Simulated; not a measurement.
# GaMo3, LDA: a self-consistent calculation at fixed positions

Program: an electronic-structure code (development build), plane waves with its own PAW datasets. The cell is a known structure type with other elements put in, at an estimated volume. It was generated, and needn't be a real material.

## Input

Lengths are in Å, energies in eV and positions fractional. Keys for the starting density, mixing and convergence are left out.

```yaml
crystal:
  lattice:
    - [4.01876975, 0.0, 0.0]
    - [0.0, 4.01876975, 0.0]
    - [0.0, 0.0, 4.01876975]
  atoms:
    - { symbol: Ga, position: [0.0, 0.0, 0.0] }
    - { symbol: Mo, position: [0.0, 0.5, 0.5], spin: 2, spin_axis: [1.0, 0.0, 0.0] }
    - { symbol: Mo, position: [0.5, 0.0, 0.5], spin: 2, spin_axis: [1.0, 0.0, 0.0] }
    - { symbol: Mo, position: [0.5, 0.5, 0.0], spin: 2, spin_axis: [1.0, 0.0, 0.0] }
kpoints:
  mp_grid: { grid: [5, 5, 5], shift: [0.0, 0.0, 0.0] }
magnetization:
  noncollinear: true
  spin_orbit: false
  spin_spiral: { q: [-0.066, -0.207, -0.159] }
scf:
  occupations: { method: fermi_dirac, width: 0.1286 }
hamiltonian:
  pseudopotentials: { kind: paw }
  xc: lda
basis:
  ecutwfc: 420
```

## Result

- Free energy: -18234.9695 eV per cell, -4558.7424 eV per atom (its zero depends on the PAW datasets)
- Energy extrapolated to zero smearing: -18234.8853 eV per cell
- Valence electrons: 55
- k-points at the start of the run: 63
- Spin: spinor wavefunctions, with every site's spin moment under 0.01 μB

Electrons near each atom are the smooth valence density's integral over a sphere (radii in Å: Ga 1.40, Mo 1.40). The spheres may overlap, only waves up to 11 Å⁻¹ are summed, and the values aren't ionic charges.

| Atom | Electrons |
|---|---|
| Ga 1 | 12.33 |
| Mo 2 | 12.66 |
| Mo 3 | 12.66 |
| Mo 4 | 12.66 |

Long-wave Fourier components of the smooth valence density, as its integral over the cell times exp(-iG·r), in electrons:

| h k l | d, Å | Re | Im |
|---|---|---|---|
| 0 0 1 | 4.019 | 0.54 | 0.00 |
| 0 1 0 | 4.019 | 0.54 | 0.00 |
| 1 0 0 | 4.019 | 0.54 | 0.00 |
| 0 1 1 | 2.842 | 1.61 | 0.00 |
| 0 1 -1 | 2.842 | 1.61 | 0.00 |
| 1 0 1 | 2.842 | 1.60 | 0.00 |
| 1 0 -1 | 2.842 | 1.60 | 0.00 |
| 1 1 0 | 2.842 | 1.60 | 0.00 |
| 1 -1 0 | 2.842 | 1.60 | 0.00 |
| 1 1 1 | 2.320 | 24.3 | 0.00 |
| 1 1 -1 | 2.320 | 24.3 | 0.00 |
| 1 -1 1 | 2.320 | 24.3 | 0.00 |
| 1 -1 -1 | 2.320 | 24.3 | 0.00 |
| 0 0 2 | 2.009 | 20.0 | 0.00 |

This state isn't known to be the ground state.
